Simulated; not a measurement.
# Nb3Mn3Sn3, PBE: a self-consistent calculation at fixed positions

Program: an electronic-structure code (development build), plane waves with its own PAW datasets. The cell is a known structure type with other elements put in, then strained and with its atoms displaced. It was generated, and needn't be a real material.

## Input

Lengths are in Å, energies in eV and positions fractional. Keys for the starting density, mixing and convergence are left out.

```yaml
crystal:
  lattice:
    - [6.818537, -0.023832, -0.021656]
    - [-3.429908, 5.875964, 0.007281]
    - [-0.012023, -0.002274, 3.779491]
  atoms:
    - { symbol: Nb, position: [0.597959, 0.018894, 0.457894] }
    - { symbol: Nb, position: [0.421256, 0.456227, 0.537145] }
    - { symbol: Nb, position: [0.039913, 0.606645, 0.463566] }
    - { symbol: Mn, position: [0.230238, 0.966439, 0.947096] }
    - { symbol: Mn, position: [0.707031, 0.704939, 0.965311] }
    - { symbol: Mn, position: [0.030102, 0.256375, 0.015383] }
    - { symbol: Sn, position: [0.323313, 0.695951, 0.004323] }
    - { symbol: Sn, position: [0.665445, 0.295145, 0.989903] }
    - { symbol: Sn, position: [0.060241, 0.003836, 0.456466] }
kpoints:
  mp_grid: { grid: [3, 3, 5], shift: [0.5, 0.0, 0.0] }
magnetization:
  spin_polarized: false
scf:
  occupations: { method: fermi_dirac }
  lower_state_search: "off"
hamiltonian:
  pseudopotentials: { kind: paw }
  xc: pbe
basis:
  ecutwfc: 420
```

## Result

- Free energy: -43419.9674 eV per cell, -4824.4408 eV per atom (its zero depends on the PAW datasets)
- Energy extrapolated to zero smearing: -43419.7912 eV per cell
- Valence electrons: 126
- k-points at the start of the run: 23
- Spin: not polarised

Electrons near each atom are the smooth valence density's integral over a sphere (radii in Å: Nb 1.40, Mn 1.40, Sn 1.40). The spheres may overlap, only waves up to 11 Å⁻¹ are summed, and the values aren't ionic charges.

| Atom | Electrons |
|---|---|
| Nb 1 | 11.45 |
| Nb 2 | 11.36 |
| Nb 3 | 11.50 |
| Mn 4 | 15.32 |
| Mn 5 | 14.60 |
| Mn 6 | 14.59 |
| Sn 7 | 13.17 |
| Sn 8 | 12.79 |
| Sn 9 | 12.90 |

Long-wave Fourier components of the smooth valence density, as its integral over the cell times exp(-iG·r), in electrons:

| h k l | d, Å | Re | Im |
|---|---|---|---|
| 1 -1 0 | 5.913 | 0.24 | -1.44 |
| 1 0 0 | 5.877 | 3.25 | -9.34 |
| 0 1 0 | 5.864 | 5.40 | 4.34 |
| 0 0 1 | 3.779 | 19.9 | 0.81 |
| 2 -1 0 | 3.409 | 3.70 | 2.46 |
| 1 -2 0 | 3.402 | -4.33 | -13.5 |
| 1 1 0 | 3.381 | 12.9 | -13.3 |
| 1 -1 -1 | 3.192 | -6.89 | -3.30 |
| 1 0 -1 | 3.188 | -2.82 | 6.89 |
| 0 1 -1 | 3.179 | 0.59 | 1.70 |
| 1 -1 1 | 3.177 | 1.66 | 5.41 |
| 0 1 1 | 3.175 | -3.67 | -1.84 |
| 1 0 1 | 3.170 | -0.79 | -3.31 |
| 2 -2 0 | 2.956 | 9.78 | 1.57 |

This state isn't known to be the ground state.
